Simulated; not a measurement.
# VSi15C16, r2SCAN: a self-consistent calculation at fixed positions

Program: an electronic-structure code (development build), plane waves with its own PAW datasets. The cell is a crystal's, with a point defect. It was generated, and needn't be a real material.

## Input

Lengths are in Å, energies in eV and positions fractional. Keys for the starting density, mixing and convergence are left out.

```yaml
crystal:
  lattice:
    - [6.15651319, 0.0, 0.0]
    - [-3.07825659, 5.33169682, 0.0]
    - [0.0, 0.0, 9.9427688]
  atoms:
    - { symbol: V, position: [0.166666667, 0.833333333, 0.0], spin: 3.0 }
    - { symbol: Si, position: [0.166666667, 0.833333333, 0.5] }
    - { symbol: Si, position: [0.166666667, 0.333333333, 0.0] }
    - { symbol: Si, position: [0.166666667, 0.333333333, 0.5] }
    - { symbol: Si, position: [0.666666667, 0.833333333, 0.0] }
    - { symbol: Si, position: [0.666666667, 0.833333333, 0.5] }
    - { symbol: Si, position: [0.666666667, 0.333333333, 0.0] }
    - { symbol: Si, position: [0.666666667, 0.333333333, 0.5] }
    - { symbol: Si, position: [0.333333333, 0.666666667, 0.25] }
    - { symbol: Si, position: [0.333333333, 0.666666667, 0.75] }
    - { symbol: Si, position: [0.333333333, 0.166666667, 0.25] }
    - { symbol: Si, position: [0.333333333, 0.166666667, 0.75] }
    - { symbol: Si, position: [0.833333333, 0.666666667, 0.25] }
    - { symbol: Si, position: [0.833333333, 0.666666667, 0.75] }
    - { symbol: Si, position: [0.833333333, 0.166666667, 0.25] }
    - { symbol: Si, position: [0.833333333, 0.166666667, 0.75] }
    - { symbol: C, position: [0.166666667, 0.833333333, 0.1895] }
    - { symbol: C, position: [0.166666667, 0.833333333, 0.6895] }
    - { symbol: C, position: [0.166666667, 0.333333333, 0.1895] }
    - { symbol: C, position: [0.166666667, 0.333333333, 0.6895] }
    - { symbol: C, position: [0.666666667, 0.833333333, 0.1895] }
    - { symbol: C, position: [0.666666667, 0.833333333, 0.6895] }
    - { symbol: C, position: [0.666666667, 0.333333333, 0.1895] }
    - { symbol: C, position: [0.666666667, 0.333333333, 0.6895] }
    - { symbol: C, position: [0.333333333, 0.666666667, 0.4395] }
    - { symbol: C, position: [0.333333333, 0.666666667, 0.9395] }
    - { symbol: C, position: [0.333333333, 0.166666667, 0.4395] }
    - { symbol: C, position: [0.333333333, 0.166666667, 0.9395] }
    - { symbol: C, position: [0.833333333, 0.666666667, 0.4395] }
    - { symbol: C, position: [0.833333333, 0.666666667, 0.9395] }
    - { symbol: C, position: [0.833333333, 0.166666667, 0.4395] }
    - { symbol: C, position: [0.833333333, 0.166666667, 0.9395] }
kpoints:
  mp_grid: { grid: [4, 4, 2], shift: [0.0, 0.0, 0.5] }
magnetization:
  spin_polarized: true
scf:
  occupations: { method: gaussian, width: 0.0832 }
hamiltonian:
  pseudopotentials: { kind: paw }
  xc: r2scan
basis:
  ecutwfc: 500
total_charge: -2
```

## Result

- Free energy: -16511.5331 eV per cell, -515.9854 eV per atom (its zero depends on the PAW datasets)
- Energy extrapolated to zero smearing: -16511.5224 eV per cell
- Valence electrons: 139
- k-points at the start of the run: 5
- Spin: collinear
- Total spin moment of the cell: about 1.6 μB

Electrons near each atom are the smooth valence density's integral over a sphere (radii in Å: V 1.40, Si 1.40, C 1.06). The spheres may overlap, only waves up to 11 Å⁻¹ are summed, and the values aren't ionic charges. The spin moments are the program's own, from other spheres that don't overlap.

| Atom | Electrons | Spin moment, μB |
|---|---|---|
| V 1 | 13.66 | 1.09 |
| Si 2 | 4.65 | 0.00 |
| Si 3 | 4.65 | 0.01 |
| Si 4 | 4.65 | 0.00 |
| Si 5 | 4.65 | 0.01 |
| Si 6 | 4.65 | 0.00 |
| Si 7 | 4.65 | 0.01 |
| Si 8 | 4.65 | 0.00 |
| Si 9 | 4.65 | 0.01 |
| Si 10 | 4.64 | 0.01 |
| Si 11 | 4.65 | 0.01 |
| Si 12 | 4.64 | 0.01 |
| Si 13 | 4.65 | 0.01 |
| Si 14 | 4.64 | 0.01 |
| Si 15 | 4.64 | 0.00 |
| Si 16 | 4.64 | 0.00 |
| C 17 | 4.36 | -0.01 |
| C 18 | 4.35 | 0.00 |
| C 19 | 4.35 | 0.00 |
| C 20 | 4.35 | 0.00 |
| C 21 | 4.35 | 0.00 |
| C 22 | 4.35 | 0.00 |
| C 23 | 4.35 | 0.00 |
| C 24 | 4.35 | 0.00 |
| C 25 | 4.35 | 0.00 |
| C 26 | 4.36 | -0.01 |
| C 27 | 4.35 | 0.00 |
| C 28 | 4.36 | -0.01 |
| C 29 | 4.35 | 0.00 |
| C 30 | 4.36 | -0.01 |
| C 31 | 4.35 | 0.00 |
| C 32 | 4.35 | 0.00 |

Long-wave Fourier components of the smooth valence density, as its integral over the cell times exp(-iG·r), in electrons:

| h k l | d, Å | Re | Im |
|---|---|---|---|
| 0 0 1 | 9.943 | 8.95 | -0.01 |
| 0 1 0 | 5.332 | 4.22 | 7.43 |
| 1 0 0 | 5.332 | 4.22 | -7.43 |
| 1 -1 0 | 5.332 | -4.22 | -7.43 |
| 0 0 2 | 4.971 | 8.51 | 0.08 |
| 0 1 1 | 4.699 | 4.18 | 7.22 |
| 0 1 -1 | 4.699 | 4.11 | 7.31 |
| 1 0 1 | 4.699 | 4.11 | -7.31 |
| 1 0 -1 | 4.699 | 4.18 | -7.22 |
| 1 -1 1 | 4.699 | -4.18 | -7.22 |
| 1 -1 -1 | 4.699 | -4.11 | -7.31 |
| 1 0 2 | 3.636 | 3.91 | -6.88 |
| 1 0 -2 | 3.636 | 3.90 | -6.80 |
| 1 -1 2 | 3.636 | -3.90 | -6.80 |

This state isn't known to be the ground state.
